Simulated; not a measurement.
# As4KBrO6, a composed functional: a self-consistent calculation at fixed positions

Program: an electronic-structure code (development build), plane waves with its own PAW datasets. The cell is a known structure type with other elements put in, at an estimated volume, with no exact symmetry. It was generated, and needn't be a real material.

## Input

Lengths are in Å, energies in eV and positions fractional. Keys for the starting density, mixing and convergence are left out.

```yaml
crystal:
  lattice:
    - [5.24339305, 0.01338031, 0.05450733]
    - [-2.61010878, 4.4605628, 0.02191278]
    - [0.092293, 0.09612888, 8.86193164]
  atoms:
    - { symbol: As, position: [0.314395, 0.683623, 0.279492] }
    - { symbol: As, position: [0.656578, 0.331978, 0.293063] }
    - { symbol: As, position: [0.31045, 0.639133, 0.70017] }
    - { symbol: As, position: [0.648552, 0.378948, 0.715219] }
    - { symbol: K, position: [0.967531, 0.961261, 0.976949] }
    - { symbol: Br, position: [0.997865, 0.016814, 0.508309] }
    - { symbol: O, position: [0.513199, 0.482071, 0.184294] }
    - { symbol: O, position: [0.975167, 0.502383, 0.191271] }
    - { symbol: O, position: [0.468776, 0.986405, 0.190252] }
    - { symbol: O, position: [0.511347, 0.506962, 0.804828] }
    - { symbol: O, position: [0.509952, 0.039462, 0.808119] }
    - { symbol: O, position: [0.997066, 0.476628, 0.803503] }
kpoints:
  mp_grid: { grid: [4, 4, 2], shift: [0.0, 0.5, 0.5] }
magnetization:
  spin_polarized: false
scf:
  occupations: { method: cold, width: 0.0107 }
  lower_state_search: "off"
hamiltonian:
  pseudopotentials: { kind: paw }
  xc: { exchange: r2scan, correlation: pbesol }
basis:
  ecutwfc: 500
```

## Result

- Free energy: -27241.3144 eV per cell, -2270.1095 eV per atom (its zero depends on the PAW datasets)
- Energy extrapolated to zero smearing: -27241.3144 eV per cell
- Valence electrons: 112
- k-points at the start of the run: 16
- Spin: not polarised

Electrons near each atom are the smooth valence density's integral over a sphere (radii in Å: As 1.40, K 1.40, Br 1.40, O 0.95). The spheres may overlap, only waves up to 11 Å⁻¹ are summed, and the values aren't ionic charges.

| Atom | Electrons |
|---|---|
| As 1 | 15.84 |
| As 2 | 15.93 |
| As 3 | 15.09 |
| As 4 | 16.95 |
| K 5 | 7.80 |
| Br 6 | 6.10 |
| O 7 | 5.91 |
| O 8 | 5.99 |
| O 9 | 6.10 |
| O 10 | 6.37 |
| O 11 | 5.82 |
| O 12 | 5.95 |

Long-wave Fourier components of the smooth valence density, as its integral over the cell times exp(-iG·r), in electrons:

| h k l | d, Å | Re | Im |
|---|---|---|---|
| 0 0 1 | 8.859 | 0.39 | 1.50 |
| 1 0 0 | 4.531 | -22.5 | 0.00 |
| 1 -1 0 | 4.512 | -20.0 | -6.03 |
| 0 1 0 | 4.466 | -26.7 | 0.52 |
| 0 0 2 | 4.429 | -53.8 | -1.05 |
| 1 0 1 | 4.082 | 2.36 | 3.06 |
| 1 -1 1 | 4.032 | 1.42 | 5.99 |
| 0 1 1 | 4.024 | 6.18 | -3.09 |
| 1 -1 -1 | 4.009 | 5.22 | -8.58 |
| 1 0 -1 | 3.987 | 4.06 | 1.36 |
| 0 1 -1 | 3.954 | 3.15 | 5.12 |
| 1 0 2 | 3.214 | 28.4 | 3.97 |
| 0 1 2 | 3.180 | 38.5 | 5.77 |
| 1 -1 2 | 3.172 | 32.3 | 4.11 |

This state isn't known to be the ground state.
